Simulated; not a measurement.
# Tm2Te6, PBE: a self-consistent calculation at fixed positions

Program: an electronic-structure code (development build), plane waves with its own PAW datasets. The cell is strained, with displaced atoms. It was generated, and needn't be a real material.

## Input

Lengths are in Å, energies in eV and positions fractional. Keys for the starting density, mixing and convergence are left out.

```yaml
crystal:
  lattice:
    - [4.2361, 0.024325, -0.016584]
    - [2.046329, -12.33624, 0.006375]
    - [0.016617, 0.004985, -4.238631]
  atoms:
    - { symbol: Tm, position: [0.152413, 0.66412, 0.747918] }
    - { symbol: Tm, position: [0.84379, 0.33694, 0.241812] }
    - { symbol: Te, position: [0.292012, 0.411932, 0.757423] }
    - { symbol: Te, position: [0.72062, 0.593295, 0.260494] }
    - { symbol: Te, position: [0.432804, 0.140615, 0.245639] }
    - { symbol: Te, position: [0.554461, 0.860534, 0.75364] }
    - { symbol: Te, position: [0.068423, 0.857241, 0.244481] }
    - { symbol: Te, position: [0.946728, 0.143115, 0.752012] }
kpoints:
  mp_grid: { grid: [4, 2, 4], shift: [0.0, 0.0, 0.5] }
magnetization:
  spin_polarized: false
scf:
  occupations: { method: gaussian, width: 0.1092 }
  lower_state_search: "off"
hamiltonian:
  pseudopotentials: { kind: paw }
  xc: pbe
basis:
  ecutwfc: 420
```

## Result

- Free energy: -67708.0484 eV per cell, -8463.5061 eV per atom (its zero depends on the PAW datasets)
- Energy extrapolated to zero smearing: -67707.9537 eV per cell
- Valence electrons: 142
- k-points at the start of the run: 16
- Spin: not polarised

Electrons near each atom are the smooth valence density's integral over a sphere (radii in Å: Tm 1.40, Te 1.40). The spheres may overlap, only waves up to 11 Å⁻¹ are summed, and the values aren't ionic charges.

| Atom | Electrons |
|---|---|
| Tm 1 | 20.91 |
| Tm 2 | 20.89 |
| Te 3 | 14.20 |
| Te 4 | 14.20 |
| Te 5 | 14.09 |
| Te 6 | 14.09 |
| Te 7 | 14.10 |
| Te 8 | 14.10 |

Long-wave Fourier components of the smooth valence density, as its integral over the cell times exp(-iG·r), in electrons:

| h k l | d, Å | Re | Im |
|---|---|---|---|
| 0 1 0 | 12.348 | -10.2 | 0.41 |
| 0 2 0 | 6.174 | -18.9 | -0.20 |
| 0 0 1 | 4.239 | 1.64 | 0.05 |
| 1 0 0 | 4.183 | 15.5 | -1.46 |
| 1 1 0 | 4.167 | 6.93 | -1.16 |
| 0 3 0 | 4.116 | -1.61 | -0.23 |
| 0 1 -1 | 4.012 | 18.7 | -1.48 |
| 0 1 1 | 4.006 | -17.7 | -1.64 |
| 1 -1 0 | 3.784 | -19.7 | -1.50 |
| 1 2 0 | 3.749 | -18.1 | -1.78 |
| 0 2 -1 | 3.498 | -11.3 | 1.73 |
| 0 2 1 | 3.491 | 10.1 | 2.78 |
| 1 -2 0 | 3.234 | -5.01 | 1.45 |
| 1 3 0 | 3.197 | -0.56 | 2.85 |

This state isn't known to be the ground state.
